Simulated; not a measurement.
# AsSbBe4Te4, a composed functional: a self-consistent calculation at fixed positions

Program: an electronic-structure code (development build), plane waves with its own PAW datasets. The cell is a stack of two films. It was generated, and needn't be a real material.

## Input

Lengths are in Å, energies in eV and positions fractional. Keys for the starting density, mixing and convergence are left out.

```yaml
crystal:
  lattice:
    - [3.947966, 0.037758, 0.00309]
    - [2.006681, 3.448818, 0.029582]
    - [0.013059, 0.13683, 17.017984]
  atoms:
    - { symbol: As, position: [0.181532, 0.811267, 0.152721] }
    - { symbol: Sb, position: [0.752941, 0.51872, 0.053525] }
    - { symbol: Be, position: [0.048287, 0.286774, 0.289581] }
    - { symbol: Be, position: [0.350831, 0.52048, 0.498967] }
    - { symbol: Be, position: [0.607505, 0.125951, 0.706967] }
    - { symbol: Be, position: [0.916894, 0.410168, 0.852055] }
    - { symbol: Te, position: [0.267398, 0.66933, 0.352124] }
    - { symbol: Te, position: [0.623402, 0.958457, 0.522252] }
    - { symbol: Te, position: [0.044585, 0.26208, 0.708442] }
    - { symbol: Te, position: [0.283022, 0.67237, 0.911228] }
kpoints:
  mp_grid: { grid: [5, 5, 1], shift: [0.0, 0.0, 0.5] }
magnetization:
  spin_polarized: false
scf:
  occupations: { method: fermi_dirac }
  lower_state_search: "off"
hamiltonian:
  pseudopotentials: { kind: paw }
  xc:
    exchange: { pbe: { weight: 1.0, kappa: 0.991, mu: 0.2288 } }
    correlation: lda
basis:
  ecutwfc: 420
```

## Result

- Free energy: -40041.3630 eV per cell, -4004.1363 eV per atom (its zero depends on the PAW datasets)
- Energy extrapolated to zero smearing: -40041.3329 eV per cell
- Valence electrons: 102
- k-points at the start of the run: 13
- Spin: not polarised

Electrons near each atom are the smooth valence density's integral over a sphere (radii in Å: As 1.40, Sb 1.40, Be 1.31, Te 1.40). The spheres may overlap, only waves up to 11 Å⁻¹ are summed, and the values aren't ionic charges.

| Atom | Electrons |
|---|---|
| As 1 | 13.93 |
| Sb 2 | 13.07 |
| Be 3 | 1.62 |
| Be 4 | 2.36 |
| Be 5 | 2.42 |
| Be 6 | 1.84 |
| Te 7 | 14.30 |
| Te 8 | 14.47 |
| Te 9 | 14.57 |
| Te 10 | 14.32 |

Long-wave Fourier components of the smooth valence density, as its integral over the cell times exp(-iG·r), in electrons:

| h k l | d, Å | Re | Im |
|---|---|---|---|
| 0 0 1 | 17.016 | 4.93 | -2.39 |
| 0 0 2 | 8.508 | 8.04 | -4.28 |
| 0 0 3 | 5.672 | 1.59 | -8.84 |
| 0 0 4 | 4.254 | -6.94 | 3.22 |
| 1 1 0 | 3.450 | 16.3 | -6.89 |
| 0 1 0 | 3.429 | -7.32 | 20.5 |
| 0 0 5 | 3.403 | -29.7 | 23.9 |
| 1 0 0 | 3.393 | 4.31 | -16.3 |
| 1 1 1 | 3.387 | 24.0 | -28.0 |
| 1 1 -1 | 3.375 | 10.1 | 3.26 |
| 0 1 1 | 3.372 | 3.46 | 11.3 |
| 0 1 -1 | 3.351 | -38.0 | 7.08 |
| 1 0 -1 | 3.332 | 14.1 | -8.63 |
| 1 0 1 | 3.323 | 0.40 | -0.72 |

This state isn't known to be the ground state.
